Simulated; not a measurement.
# Tl3Pt3, r2SCAN: a self-consistent calculation at fixed positions

Program: an electronic-structure code (development build), plane waves with its own PAW datasets. The cell is a slab in vacuum. It was generated, and needn't be a real material.

## Input

Lengths are in Å, energies in eV and positions fractional. Keys for the starting density, mixing and convergence are left out.

```yaml
crystal:
  lattice:
    - [4.68434, 0.0, 0.0]
    - [0.136416, -5.670483, 0.0]
    - [0.0, 0.0, 14.088019]
  atoms:
    - { symbol: Tl, position: [0.03537, 0.861965, 0.217475] }
    - { symbol: Tl, position: [0.01132, 0.380002, 0.208385] }
    - { symbol: Tl, position: [0.061703, 0.605569, 0.077417] }
    - { symbol: Pt, position: [0.004901, 0.056331, 0.060489] }
    - { symbol: Pt, position: [0.527742, 0.55162, 0.167674] }
    - { symbol: Pt, position: [0.520533, 0.124033, 0.303129] }
kpoints:
  mp_grid: { grid: [4, 3, 1], shift: [0.5, 0.0, 0.0] }
magnetization:
  spin_polarized: false
scf:
  occupations: { method: fermi_dirac }
  lower_state_search: "off"
hamiltonian:
  pseudopotentials: { kind: paw }
  xc: r2scan
basis:
  ecutwfc: 500
```

## Result

- Free energy: -71975.2953 eV per cell, -11995.8825 eV per atom (its zero depends on the PAW datasets)
- Energy extrapolated to zero smearing: -71975.2266 eV per cell
- Valence electrons: 93
- k-points at the start of the run: 6
- Spin: not polarised

Electrons near each atom are the smooth valence density's integral over a sphere (radii in Å: Tl 1.40, Pt 1.40). The spheres may overlap, only waves up to 11 Å⁻¹ are summed, and the values aren't ionic charges.

| Atom | Electrons |
|---|---|
| Tl 1 | 11.62 |
| Tl 2 | 11.83 |
| Tl 3 | 11.92 |
| Pt 4 | 17.01 |
| Pt 5 | 17.12 |
| Pt 6 | 16.69 |

Long-wave Fourier components of the smooth valence density, as its integral over the cell times exp(-iG·r), in electrons:

| h k l | d, Å | Re | Im |
|---|---|---|---|
| 0 0 1 | 14.088 | 36.1 | -68.6 |
| 0 0 2 | 7.044 | -23.2 | -34.8 |
| 0 1 0 | 5.670 | 1.77 | -4.00 |
| 0 1 1 | 5.260 | -9.06 | 7.84 |
| 0 1 -1 | 5.260 | -1.07 | 4.87 |
| 0 0 3 | 4.696 | -7.70 | -0.02 |
| 1 0 0 | 4.683 | 13.7 | -2.56 |
| 1 0 1 | 4.444 | 22.1 | -5.43 |
| 1 0 -1 | 4.444 | 23.4 | -1.61 |
| 0 1 2 | 4.417 | 15.8 | 19.8 |
| 0 1 -2 | 4.417 | -6.25 | -11.4 |
| 1 0 2 | 3.900 | 12.7 | -22.7 |
| 1 0 -2 | 3.900 | 19.0 | 18.0 |
| 1 1 0 | 3.654 | 11.2 | 6.16 |

This state isn't known to be the ground state.
